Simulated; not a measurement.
# S4Tl2Pd3, PBE: a self-consistent calculation at fixed positions

Program: an electronic-structure code (development build), plane waves with its own PAW datasets. The cell is a known structure type with other elements put in, then strained and with its atoms displaced. It was generated, and needn't be a real material.

## Input

Lengths are in Å, energies in eV and positions fractional. Keys for the starting density, mixing and convergence are left out.

```yaml
crystal:
  lattice:
    - [2.999593, 0.015136, 5.111739]
    - [3.017287, -6.751512, -0.029742]
    - [2.958684, -0.049286, -5.086152]
  atoms:
    - { symbol: S, position: [0.54579, 0.214279, 0.221921] }
    - { symbol: S, position: [0.225899, 0.212223, 0.579775] }
    - { symbol: S, position: [0.442266, 0.783147, 0.778644] }
    - { symbol: S, position: [0.766156, 0.786275, 0.434147] }
    - { symbol: Tl, position: [0.171428, 0.677983, 0.170996] }
    - { symbol: Tl, position: [0.831202, 0.333138, 0.834556] }
    - { symbol: Pd, position: [0.493118, 0.005602, 0.496608] }
    - { symbol: Pd, position: [0.005547, 0.005675, 0.50087] }
    - { symbol: Pd, position: [0.505007, 0.990852, 0.007404] }
kpoints:
  mp_grid: { grid: [4, 3, 4], shift: [0.0, 0.5, 0.5] }
magnetization:
  spin_polarized: false
scf:
  occupations: { method: fermi_dirac, width: 0.0133 }
  lower_state_search: "off"
hamiltonian:
  pseudopotentials: { kind: paw }
  xc: pbe
basis:
  ecutwfc: 420
```

## Result

- Free energy: -47417.0050 eV per cell, -5268.5561 eV per atom (its zero depends on the PAW datasets)
- Energy extrapolated to zero smearing: -47417.0050 eV per cell
- Valence electrons: 104
- k-points at the start of the run: 24
- Spin: not polarised

Electrons near each atom are the smooth valence density's integral over a sphere (radii in Å: S 1.32, Tl 1.40, Pd 1.40). The spheres may overlap, only waves up to 11 Å⁻¹ are summed, and the values aren't ionic charges.

| Atom | Electrons |
|---|---|
| S 1 | 5.67 |
| S 2 | 5.74 |
| S 3 | 5.68 |
| S 4 | 5.68 |
| Tl 5 | 11.11 |
| Tl 6 | 11.11 |
| Pd 7 | 17.89 |
| Pd 8 | 17.80 |
| Pd 9 | 18.02 |

Long-wave Fourier components of the smooth valence density, as its integral over the cell times exp(-iG·r), in electrons:

| h k l | d, Å | Re | Im |
|---|---|---|---|
| 0 1 0 | 6.734 | 43.1 | 0.18 |
| 1 0 -1 | 5.098 | -4.53 | 0.22 |
| 1 1 0 | 4.827 | -11.5 | -2.23 |
| 0 1 1 | 4.816 | -10.5 | 0.30 |
| 1 0 0 | 4.815 | -12.7 | -1.06 |
| 0 0 1 | 4.764 | -11.6 | -0.76 |
| 1 -1 -1 | 4.090 | -23.9 | 0.67 |
| 1 1 -1 | 4.040 | -23.9 | -0.03 |
| 0 2 1 | 3.405 | -25.3 | 3.57 |
| 1 2 0 | 3.394 | -25.3 | -0.65 |
| 1 -1 0 | 3.382 | -24.9 | -0.23 |
| 0 2 0 | 3.367 | 17.9 | 0.11 |
| 0 1 -1 | 3.350 | -25.6 | 2.55 |
| 1 1 1 | 2.979 | 12.4 | 0.80 |

This state isn't known to be the ground state.
